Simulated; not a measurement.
# Li2Mn2O4, LDA with spin-orbit coupling: a self-consistent calculation at fixed positions

Program: an electronic-structure code (development build), plane waves with its own PAW datasets. The cell matches entry 1514028 of the Crystallography Open Database, at 0.992 times its volume per atom.

## Input

Lengths are in Å, energies in eV and positions fractional. Keys for the starting density, mixing and convergence are left out.

```yaml
crystal:
  lattice:
    - [4.563, 0.0, 0.0]
    - [0.0, 2.798012, 0.0]
    - [0.0, 0.0, 5.733043]
  atoms:
    - { symbol: Li, position: [0.25, 0.25, 0.083] }
    - { symbol: Li, position: [0.75, 0.75, 0.917] }
    - { symbol: Mn, position: [0.25, 0.25, 0.631], spin: 4.5, spin_axis: [0.0, 0.0, 1.0] }
    - { symbol: Mn, position: [0.75, 0.75, 0.369], spin: -4.5, spin_axis: [0.0, 0.0, 1.0] }
    - { symbol: O, position: [0.75, 0.25, 0.141] }
    - { symbol: O, position: [0.25, 0.75, 0.859] }
    - { symbol: O, position: [0.75, 0.25, 0.612] }
    - { symbol: O, position: [0.25, 0.75, 0.388] }
kpoints:
  mp_grid: { grid: [4, 6, 3], shift: [0.0, 0.5, 0.0] }
magnetization:
  noncollinear: true
  spin_orbit: true
scf:
  occupations: { method: fermi_dirac }
hamiltonian:
  pseudopotentials: { kind: paw_fr }
  xc: lda
basis:
  ecutwfc: 420
```

## Result

- Free energy: -10311.3103 eV per cell, -1288.9138 eV per atom (its zero depends on the PAW datasets)
- Energy extrapolated to zero smearing: -10311.2650 eV per cell
- Valence electrons: 60
- k-points at the start of the run: 21
- Spin: spinor wavefunctions
- Total spin moment of the cell: about (0.0, 0.0, 0.0) μB

Electrons near each atom are the smooth valence density's integral over a sphere (radii in Å: Li 1.40, Mn 1.40, O 0.95). The spheres may overlap, only waves up to 11 Å⁻¹ are summed, and the values aren't ionic charges. The spin moments are the program's own, under a smooth weight round each atom that overlaps its neighbours', so an atom can show some of a neighbour's spin and they needn't add up to the total.

| Atom | Electrons | Spin moment (x, y, z), μB |
|---|---|---|
| Li 1 | 3.61 | 0.00, 0.00, 0.01 |
| Li 2 | 3.61 | 0.00, 0.00, -0.01 |
| Mn 3 | 15.13 | 0.00, 0.00, 3.13 |
| Mn 4 | 15.13 | 0.00, 0.00, -3.13 |
| O 5 | 5.71 | 0.00, 0.00, -0.41 |
| O 6 | 5.71 | 0.00, 0.00, 0.41 |
| O 7 | 5.65 | 0.00, 0.00, -0.14 |
| O 8 | 5.65 | 0.00, 0.00, 0.14 |

Long-wave Fourier components of the smooth valence density, as its integral over the cell times exp(-iG·r), in electrons:

| h k l | d, Å | Re | Im |
|---|---|---|---|
| 0 0 1 | 5.733 | -15.0 | 0.00 |
| 1 0 1 | 3.570 | 15.7 | 0.00 |
| 1 0 -1 | 3.570 | -15.7 | 0.00 |
| 0 0 2 | 2.866 | 0.03 | 0.00 |
| 0 1 1 | 2.514 | 10.7 | 0.00 |
| 0 1 -1 | 2.514 | -10.7 | 0.00 |
| 1 0 2 | 2.427 | -5.80 | 0.00 |
| 1 0 -2 | 2.427 | 5.80 | 0.00 |
| 1 1 0 | 2.385 | -6.04 | 0.00 |
| 1 -1 0 | 2.385 | 6.04 | 0.00 |
| 2 0 0 | 2.281 | -34.3 | 0.00 |
| 1 1 1 | 2.202 | 7.61 | 0.00 |
| 1 1 -1 | 2.202 | 7.61 | 0.00 |
| 1 -1 1 | 2.202 | -7.61 | 0.00 |

This state isn't known to be the ground state.
